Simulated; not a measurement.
# O3LaV, a composed functional: a self-consistent calculation at fixed positions

Program: an electronic-structure code (development build), plane waves with its own PAW datasets. The cell is strained, with displaced atoms. It was generated, and needn't be a real material.

## Input

Lengths are in Å, energies in eV and positions fractional. Keys for the starting density, mixing and convergence are left out.

```yaml
crystal:
  lattice:
    - [4.00797, 0.014167, -0.021733]
    - [0.014167, 4.073265, 0.009611]
    - [-0.021733, 0.009611, 4.042985]
  atoms:
    - { symbol: O, position: [0.493373, 0.479691, 0.983404] }
    - { symbol: O, position: [0.978022, 0.547781, 0.511306] }
    - { symbol: O, position: [0.522161, 0.060832, 0.489245] }
    - { symbol: La, position: [0.01741, 0.0433, 0.033613] }
    - { symbol: V, position: [0.49523, 0.491028, 0.476659] }
kpoints:
  mp_grid: { grid: [3, 3, 3], shift: [0, 0, 0] }
magnetization:
  spin_polarized: false
scf:
  occupations: { method: cold, width: 0.0121 }
hamiltonian:
  pseudopotentials: { kind: paw }
  xc: { preset: r2scan0, exx: 0.061 }
basis:
  ecutwfc: 500
```

## Result

The hybrid ran on the mesh above. Its free energy and density were then corrected to a 5×5×5 mesh, by adding the change that an r2SCAN run showed between the two meshes.

- Free energy: -10893.0906 eV per cell, -2178.6181 eV per atom (its zero depends on the PAW datasets)
- Valence electrons: 42
- k-points at the start of the run: 14
- Spin: not polarised

Electrons near each atom are the smooth valence density's integral over a sphere (radii in Å: O 0.95, La 1.40, V 1.40). The spheres may overlap, only waves up to 11 Å⁻¹ are summed, and the values aren't ionic charges.

| Atom | Electrons |
|---|---|
| O 1 | 5.71 |
| O 2 | 5.70 |
| O 3 | 5.76 |
| La 4 | 8.02 |
| V 5 | 13.15 |

Long-wave Fourier components of the smooth valence density, as the integral over the cell of the density times exp(-iG·r), in electrons:

| h k l | d, Å | Re | Im |
|---|---|---|---|
| 0 1 0 | 4.073 | -9.51 | -3.26 |
| 0 0 1 | 4.043 | -9.10 | -2.15 |
| 1 0 0 | 4.008 | -9.13 | 0.28 |
| 0 1 1 | 2.876 | 6.70 | -1.36 |
| 1 1 0 | 2.867 | 7.52 | 3.01 |
| 0 1 -1 | 2.862 | 7.54 | -0.12 |
| 1 0 -1 | 2.862 | 7.14 | -2.11 |
| 1 -1 0 | 2.847 | 7.69 | -2.95 |
| 1 0 1 | 2.831 | 6.81 | -1.00 |
| 1 1 -1 | 2.343 | 6.05 | -2.17 |
| 1 -1 -1 | 2.340 | 6.05 | 3.81 |
| 1 1 1 | 2.334 | 5.87 | -4.36 |
| 1 -1 1 | 2.316 | 6.20 | 1.61 |
| 0 2 0 | 2.037 | 14.9 | -3.24 |

This state isn't known to be the ground state.
